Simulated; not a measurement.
# S2CrCu, PBE: a self-consistent calculation at fixed positions

Program: an electronic-structure code (development build), plane waves with its own PAW datasets. The cell is a known structure type with other elements put in, at an estimated volume. It was generated, and needn't be a real material.

## Input

Lengths are in Å, energies in eV and positions fractional. Keys for the starting density, mixing and convergence are left out.

```yaml
crystal:
  lattice:
    - [3.568638, 0.0, 0.0]
    - [-1.784319, 3.090534, 0.0]
    - [-1.784319, 1.030178, 6.28978]
  atoms:
    - { symbol: S, position: [0.0, 0.0, 0.0] }
    - { symbol: S, position: [0.13, 0.87, 0.39] }
    - { symbol: Cr, position: [0.74, 0.26, 0.22] }
    - { symbol: Cu, position: [0.26, 0.74, 0.78] }
kpoints:
  mp_grid: { grid: [6, 6, 3], shift: [0.0, 0.0, 0.0] }
magnetization:
  spin_polarized: false
scf:
  occupations: { method: fermi_dirac }
  lower_state_search: "off"
hamiltonian:
  pseudopotentials: { kind: paw }
  xc: pbe
basis:
  ecutwfc: 420
```

## Result

- Free energy: -11807.0835 eV per cell, -2951.7709 eV per atom (its zero depends on the PAW datasets)
- Energy extrapolated to zero smearing: -11807.0224 eV per cell
- Valence electrons: 45
- k-points at the start of the run: 34
- Spin: not polarised

Electrons near each atom are the smooth valence density's integral over a sphere (radii in Å: S 1.32, Cr 1.40, Cu 1.40). The spheres may overlap, only waves up to 11 Å⁻¹ are summed, and the values aren't ionic charges.

| Atom | Electrons |
|---|---|
| S 1 | 5.49 |
| S 2 | 5.52 |
| Cr 3 | 13.55 |
| Cu 4 | 18.30 |

Long-wave Fourier components of the smooth valence density, as its integral over the cell times exp(-iG·r), in electrons:

| h k l | d, Å | Re | Im |
|---|---|---|---|
| 0 0 1 | 6.290 | 6.75 | 1.90 |
| 0 0 2 | 3.145 | -19.4 | 4.70 |
| 0 1 0 | 3.050 | 3.00 | 7.09 |
| 1 0 0 | 3.050 | 3.00 | -7.09 |
| 1 -1 -1 | 3.050 | 2.99 | 7.09 |
| 0 1 1 | 2.937 | -21.1 | -1.83 |
| 1 0 -1 | 2.937 | -21.1 | 1.83 |
| 1 -1 0 | 2.937 | -21.1 | -1.83 |
| 0 1 -1 | 2.585 | 21.2 | 1.04 |
| 1 0 1 | 2.585 | 21.2 | -1.04 |
| 1 -1 -2 | 2.585 | 21.2 | 1.04 |
| 0 1 2 | 2.391 | -5.78 | -3.57 |
| 1 0 -2 | 2.391 | -5.78 | 3.57 |
| 1 -1 1 | 2.391 | -5.78 | -3.57 |

This state isn't known to be the ground state.
